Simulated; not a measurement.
# H4K2N2, PBEsol: a self-consistent calculation at fixed positions

Program: an electronic-structure code (development build), plane waves with its own PAW datasets. The cell is strained, with displaced atoms. It was generated, and needn't be a real material.

## Input

Lengths are in Å, energies in eV and positions fractional. Keys for the starting density, mixing and convergence are left out.

```yaml
crystal:
  lattice:
    - [4.57888, 0.000481, 0.000286]
    - [0.00041, 3.900519, -0.000103]
    - [-0.627508, -0.00023, 6.181992]
  atoms:
    - { symbol: H, position: [0.28544, 0.043872, 0.886071] }
    - { symbol: H, position: [0.713598, 0.546345, 0.128515] }
    - { symbol: H, position: [0.733402, 0.95359, 0.131718] }
    - { symbol: H, position: [0.301331, 0.451554, 0.8822] }
    - { symbol: K, position: [0.220444, 0.243543, 0.298774] }
    - { symbol: K, position: [0.775162, 0.753356, 0.705624] }
    - { symbol: "N", position: [0.29915, 0.245854, 0.782436] }
    - { symbol: "N", position: [0.714599, 0.742983, 0.222923] }
kpoints:
  mp_grid: { grid: [4, 5, 3], shift: [0.0, 0.5, 0.0] }
magnetization:
  spin_polarized: false
scf:
  occupations: { method: fermi_dirac, width: 0.0442 }
  lower_state_search: "off"
hamiltonian:
  pseudopotentials: { kind: paw }
  xc: pbesol
basis:
  ecutwfc: 420
```

## Result

- Free energy: -3854.3723 eV per cell, -481.7965 eV per atom (its zero depends on the PAW datasets)
- Energy extrapolated to zero smearing: -3854.3723 eV per cell
- Valence electrons: 32
- k-points at the start of the run: 31
- Spin: not polarised

Electrons near each atom are the smooth valence density's integral over a sphere (radii in Å: H 0.66, K 1.40, N 1.02). The spheres may overlap, only waves up to 11 Å⁻¹ are summed, and the values aren't ionic charges.

| Atom | Electrons |
|---|---|
| H 1 | 0.96 |
| H 2 | 1.07 |
| H 3 | 0.99 |
| H 4 | 0.98 |
| K 5 | 7.83 |
| K 6 | 7.83 |
| N 7 | 5.17 |
| N 8 | 5.24 |

Long-wave Fourier components of the smooth valence density, as its integral over the cell times exp(-iG·r), in electrons:

| h k l | d, Å | Re | Im |
|---|---|---|---|
| 0 0 1 | 6.182 | -0.20 | -0.07 |
| 1 0 0 | 4.556 | -0.71 | 0.17 |
| 0 1 0 | 3.901 | 0.31 | 0.02 |
| 1 0 -1 | 3.858 | 0.32 | 0.53 |
| 1 0 1 | 3.502 | -3.02 | -0.56 |
| 0 1 -1 | 3.299 | 2.12 | -0.17 |
| 0 1 1 | 3.299 | -2.32 | 0.15 |
| 0 0 2 | 3.091 | -15.5 | 0.47 |
| 1 1 0 | 2.963 | -17.2 | -0.16 |
| 1 -1 0 | 2.962 | 17.5 | -0.54 |
| 1 1 -1 | 2.743 | 4.76 | 0.14 |
| 1 -1 -1 | 2.743 | -4.01 | -0.03 |
| 1 0 -2 | 2.687 | -8.84 | -0.34 |
| 1 1 1 | 2.606 | -2.32 | 0.12 |

This state isn't known to be the ground state.
